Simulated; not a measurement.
# Au2EuSi2, r2SCAN: a self-consistent calculation at fixed positions

Program: an electronic-structure code (development build), plane waves with its own PAW datasets. The cell matches entry 1510396 of the Crystallography Open Database, at 0.986 times its volume per atom.

## Input

Lengths are in Å, energies in eV and positions fractional. Keys for the starting density, mixing and convergence are left out.

```yaml
crystal:
  lattice:
    - [0.0, 4.331235, 0.0]
    - [4.331235, 0.0, 0.0]
    - [2.165618, 2.165618, -5.030881]
  atoms:
    - { symbol: Au, position: [0.75, 0.25, 0.5] }
    - { symbol: Au, position: [0.25, 0.75, 0.5] }
    - { symbol: Eu, position: [0.0, 0.0, 0.0] }
    - { symbol: Si, position: [0.39, 0.39, 0.22] }
    - { symbol: Si, position: [0.61, 0.61, 0.78] }
kpoints:
  mp_grid: { grid: [5, 5, 4], shift: [0.5, 0.5, 0.0] }
magnetization:
  spin_polarized: false
scf:
  occupations: { method: fermi_dirac }
  lower_state_search: standard
hamiltonian:
  pseudopotentials: { kind: paw }
  xc: r2scan
basis:
  ecutwfc: 500
```

## Result

- Free energy: -36381.0114 eV per cell, -7276.2023 eV per atom (its zero depends on the PAW datasets)
- Energy extrapolated to zero smearing: -36380.9538 eV per cell
- Valence electrons: 63
- k-points at the start of the run: 33
- Spin: not polarised

Electrons near each atom are the smooth valence density's integral over a sphere (radii in Å: Au 1.40, Eu 1.40, Si 1.40). The spheres may overlap, only waves up to 11 Å⁻¹ are summed, and the values aren't ionic charges.

| Atom | Electrons |
|---|---|
| Au 1 | 18.03 |
| Au 2 | 18.03 |
| Eu 3 | 14.69 |
| Si 4 | 3.62 |
| Si 5 | 3.62 |

Long-wave Fourier components of the smooth valence density, as its integral over the cell times exp(-iG·r), in electrons:

| h k l | d, Å | Re | Im |
|---|---|---|---|
| 0 0 1 | 5.031 | -17.3 | 0.00 |
| 0 1 0 | 3.978 | 8.82 | 0.00 |
| 0 1 1 | 3.978 | 8.82 | 0.00 |
| 1 0 0 | 3.978 | 8.82 | 0.00 |
| 1 0 1 | 3.978 | 8.82 | 0.00 |
| 1 1 1 | 3.063 | -11.9 | 0.00 |
| 1 -1 0 | 3.063 | -11.9 | 0.00 |
| 0 1 2 | 2.652 | 9.07 | 0.00 |
| 0 1 -1 | 2.652 | 9.07 | 0.00 |
| 1 0 2 | 2.652 | 9.07 | 0.00 |
| 1 0 -1 | 2.652 | 9.07 | 0.00 |
| 1 -1 -1 | 2.616 | 29.1 | 0.00 |
| 1 1 2 | 2.616 | 29.1 | 0.00 |
| 1 -1 1 | 2.616 | 29.1 | 0.00 |

This state isn't known to be the ground state.
